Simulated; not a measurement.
# Cu2O4H4, PBE: a self-consistent calculation at fixed positions

Program: an electronic-structure code (development build), plane waves with its own PAW datasets. The cell is strained, with displaced atoms. It was generated, and needn't be a real material.

## Input

Lengths are in Å, energies in eV and positions fractional. Keys for the starting density, mixing and convergence are left out.

```yaml
crystal:
  lattice:
    - [2.934556, 0.016751, 0.00145]
    - [1.437173, -5.239115, 0.008494]
    - [-0.002586, 0.00771, -5.222645]
  atoms:
    - { symbol: Cu, position: [0.163385, 0.647039, 0.7468] }
    - { symbol: Cu, position: [0.85837, 0.357695, 0.243271] }
    - { symbol: O, position: [0.561665, 0.894244, 0.736177] }
    - { symbol: O, position: [0.459999, 0.128904, 0.227391] }
    - { symbol: O, position: [0.831745, 0.40584, 0.809207] }
    - { symbol: O, position: [0.191086, 0.587182, 0.307069] }
    - { symbol: H, position: [0.551651, 0.97845, 0.576267] }
    - { symbol: H, position: [0.474812, 0.015416, 0.075301] }
    - { symbol: H, position: [0.907646, 0.193667, 0.807936] }
    - { symbol: H, position: [0.070577, 0.829829, 0.310849] }
kpoints:
  mp_grid: { grid: [6, 4, 4], shift: [0.5, 0.0, 0.0] }
magnetization:
  spin_polarized: false
scf:
  occupations: { method: fermi_dirac }
  lower_state_search: "off"
hamiltonian:
  pseudopotentials: { kind: paw }
  xc: pbe
basis:
  ecutwfc: 420
```

## Result

- Free energy: -15579.0489 eV per cell, -1557.9049 eV per atom (its zero depends on the PAW datasets)
- Energy extrapolated to zero smearing: -15578.9859 eV per cell
- Valence electrons: 66
- k-points at the start of the run: 48
- Spin: not polarised

Electrons near each atom are the smooth valence density's integral over a sphere (radii in Å: Cu 1.40, O 0.95, H 0.66). The spheres may overlap, only waves up to 11 Å⁻¹ are summed, and the values aren't ionic charges.

| Atom | Electrons |
|---|---|
| Cu 1 | 19.03 |
| Cu 2 | 19.36 |
| O 3 | 5.88 |
| O 4 | 5.85 |
| O 5 | 5.72 |
| O 6 | 5.64 |
| H 7 | 1.11 |
| H 8 | 0.98 |
| H 9 | 0.75 |
| H 10 | 0.57 |

Long-wave Fourier components of the smooth valence density, as its integral over the cell times exp(-iG·r), in electrons:

| h k l | d, Å | Re | Im |
|---|---|---|---|
| 0 1 0 | 5.247 | -20.1 | -0.50 |
| 0 0 1 | 5.223 | 0.73 | 0.06 |
| 0 1 -1 | 3.707 | 25.2 | -4.94 |
| 0 1 1 | 3.696 | -25.4 | -3.11 |
| 1 0 0 | 2.834 | 11.5 | -0.67 |
| 1 1 0 | 2.818 | 1.29 | 0.41 |
| 0 2 0 | 2.624 | -2.20 | 0.36 |
| 0 0 2 | 2.611 | -40.9 | 1.64 |
| 1 0 -1 | 2.491 | -12.0 | 3.71 |
| 1 0 1 | 2.491 | 12.3 | 1.93 |
| 1 1 -1 | 2.482 | 14.3 | -4.62 |
| 1 1 1 | 2.478 | -14.8 | -2.05 |
| 0 2 -1 | 2.347 | -12.0 | 1.96 |
| 0 2 1 | 2.342 | 11.5 | 1.87 |

This state isn't known to be the ground state.
